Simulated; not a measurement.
# Hg2Sc2, r2SCAN: a self-consistent calculation at fixed positions

Program: an electronic-structure code (development build), plane waves with its own PAW datasets. The cell is a crystal's, with a point defect. It was generated, and needn't be a real material.

## Input

Lengths are in Å, energies in eV and positions fractional. Keys for the starting density, mixing and convergence are left out.

```yaml
crystal:
  lattice:
    - [3.506573, -0.058419, -3.488699]
    - [0.014775, 3.673791, 0.073195]
    - [3.610438, 0.08797, 3.592564]
  atoms:
    - { symbol: Hg, position: [0.005254, 0.52933, 0.473961] }
    - { symbol: Sc, position: [0.502927, 0.49692, 0.004145] }
    - { symbol: Sc, position: [0.004074, 0.01617, 0.002517] }
    - { symbol: Hg, position: [0.495972, 0.984626, 0.503193] }
kpoints:
  mp_grid: { grid: [4, 5, 4], shift: [0.0, 0.5, 0.0] }
magnetization:
  spin_polarized: false
scf:
  occupations: { method: fermi_dirac }
  lower_state_search: "off"
hamiltonian:
  pseudopotentials: { kind: paw }
  xc: r2scan
basis:
  ecutwfc: 500
```

## Result

- Free energy: -31937.5825 eV per cell, -7984.3956 eV per atom (its zero depends on the PAW datasets)
- Energy extrapolated to zero smearing: -31937.5304 eV per cell
- Valence electrons: 62
- k-points at the start of the run: 42
- Spin: not polarised

Electrons near each atom are the smooth valence density's integral over a sphere (radii in Å: Hg 1.40, Sc 1.40). The spheres may overlap, only waves up to 11 Å⁻¹ are summed, and the values aren't ionic charges.

| Atom | Electrons |
|---|---|
| Hg 1 | 18.64 |
| Sc 2 | 9.40 |
| Sc 3 | 9.40 |
| Hg 4 | 18.63 |

Long-wave Fourier components of the smooth valence density, as its integral over the cell times exp(-iG·r), in electrons:

| h k l | d, Å | Re | Im |
|---|---|---|---|
| 0 0 1 | 5.091 | -15.9 | -2.77 |
| 1 0 0 | 4.945 | -0.01 | -1.03 |
| 0 1 0 | 3.671 | 0.15 | 3.19 |
| 1 0 1 | 3.557 | 0.12 | -1.77 |
| 1 0 -1 | 3.537 | 0.26 | 3.29 |
| 0 1 1 | 3.027 | -0.01 | -1.91 |
| 1 -1 0 | 2.981 | -12.5 | -0.76 |
| 0 1 -1 | 2.931 | -0.67 | -6.40 |
| 1 1 0 | 2.916 | -12.1 | 0.40 |
| 1 -1 -1 | 2.600 | 32.7 | -0.25 |
| 1 1 1 | 2.564 | 32.1 | -0.39 |
| 1 -1 1 | 2.546 | 31.5 | 2.31 |
| 0 0 2 | 2.546 | 31.5 | 2.53 |
| 1 1 -1 | 2.497 | 30.5 | -2.85 |

This state isn't known to be the ground state.
